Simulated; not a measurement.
# K4P4Na2In2, r2SCAN: a self-consistent calculation at fixed positions

Program: an electronic-structure code (development build), plane waves with its own PAW datasets. The cell is strained, with displaced atoms. It was generated, and needn't be a real material.

## Input

Lengths are in Å, energies in eV and positions fractional. Keys for the starting density, mixing and convergence are left out.

```yaml
crystal:
  lattice:
    - [0.001466, 0.002677, 6.699081]
    - [6.633434, 0.012068, 0.001471]
    - [3.329502, 7.556996, -3.345797]
  atoms:
    - { symbol: K, position: [0.8238, 0.42881, 0.641366] }
    - { symbol: K, position: [0.209225, 0.582444, 0.353421] }
    - { symbol: K, position: [0.671218, 0.048956, 0.356922] }
    - { symbol: K, position: [0.323207, 0.934938, 0.640423] }
    - { symbol: P, position: [0.589163, 0.652188, 0.182025] }
    - { symbol: P, position: [0.339504, 0.393784, 0.775057] }
    - { symbol: P, position: [0.899359, 0.815711, 0.816693] }
    - { symbol: P, position: [0.084036, 0.170227, 0.204569] }
    - { symbol: Na, position: [0.264904, 0.012084, 0.007521] }
    - { symbol: Na, position: [0.717803, 0.984723, 0.991254] }
    - { symbol: In, position: [0.748304, 0.50974, 0.011268] }
    - { symbol: In, position: [0.252203, 0.487191, 0.011711] }
kpoints:
  mp_grid: { grid: [3, 3, 3], shift: [0.0, 0.5, 0.0] }
magnetization:
  spin_polarized: false
scf:
  occupations: { method: gaussian, width: 0.1564 }
  lower_state_search: "off"
hamiltonian:
  pseudopotentials: { kind: paw }
  xc: r2scan
basis:
  ecutwfc: 500
```

## Result

- Free energy: -23413.7369 eV per cell, -1951.1447 eV per atom (its zero depends on the PAW datasets)
- Energy extrapolated to zero smearing: -23413.7369 eV per cell
- Valence electrons: 100
- k-points at the start of the run: 14
- Spin: not polarised

Electrons near each atom are the smooth valence density's integral over a sphere (radii in Å: K 1.40, P 1.39, Na 1.40, In 1.40). The spheres may overlap, only waves up to 11 Å⁻¹ are summed, and the values aren't ionic charges.

| Atom | Electrons |
|---|---|
| K 1 | 7.83 |
| K 2 | 7.84 |
| K 3 | 7.83 |
| K 4 | 7.84 |
| P 5 | 4.46 |
| P 6 | 4.33 |
| P 7 | 4.39 |
| P 8 | 4.35 |
| Na 9 | 8.38 |
| Na 10 | 8.39 |
| In 11 | 11.44 |
| In 12 | 11.44 |

Long-wave Fourier components of the smooth valence density, as its integral over the cell times exp(-iG·r), in electrons:

| h k l | d, Å | Re | Im |
|---|---|---|---|
| 0 0 1 | 7.552 | 26.0 | -1.63 |
| 1 0 0 | 6.126 | -3.03 | -1.79 |
| 1 0 -1 | 6.122 | -0.80 | -0.90 |
| 0 1 1 | 6.082 | -6.76 | 0.67 |
| 0 1 0 | 6.066 | -7.18 | 2.10 |
| 1 1 0 | 4.715 | -5.76 | -0.69 |
| 1 -1 -1 | 4.713 | 0.45 | 0.55 |
| 1 0 1 | 4.026 | -1.58 | 2.23 |
| 1 0 -2 | 4.023 | -1.49 | 1.25 |
| 0 1 2 | 4.017 | -4.38 | 4.09 |
| 1 1 1 | 4.005 | 2.45 | -1.90 |
| 0 1 -1 | 4.003 | -4.31 | 0.39 |
| 1 -1 -2 | 4.002 | 11.3 | -2.70 |
| 1 -1 0 | 3.994 | -6.97 | 3.05 |

This state isn't known to be the ground state.
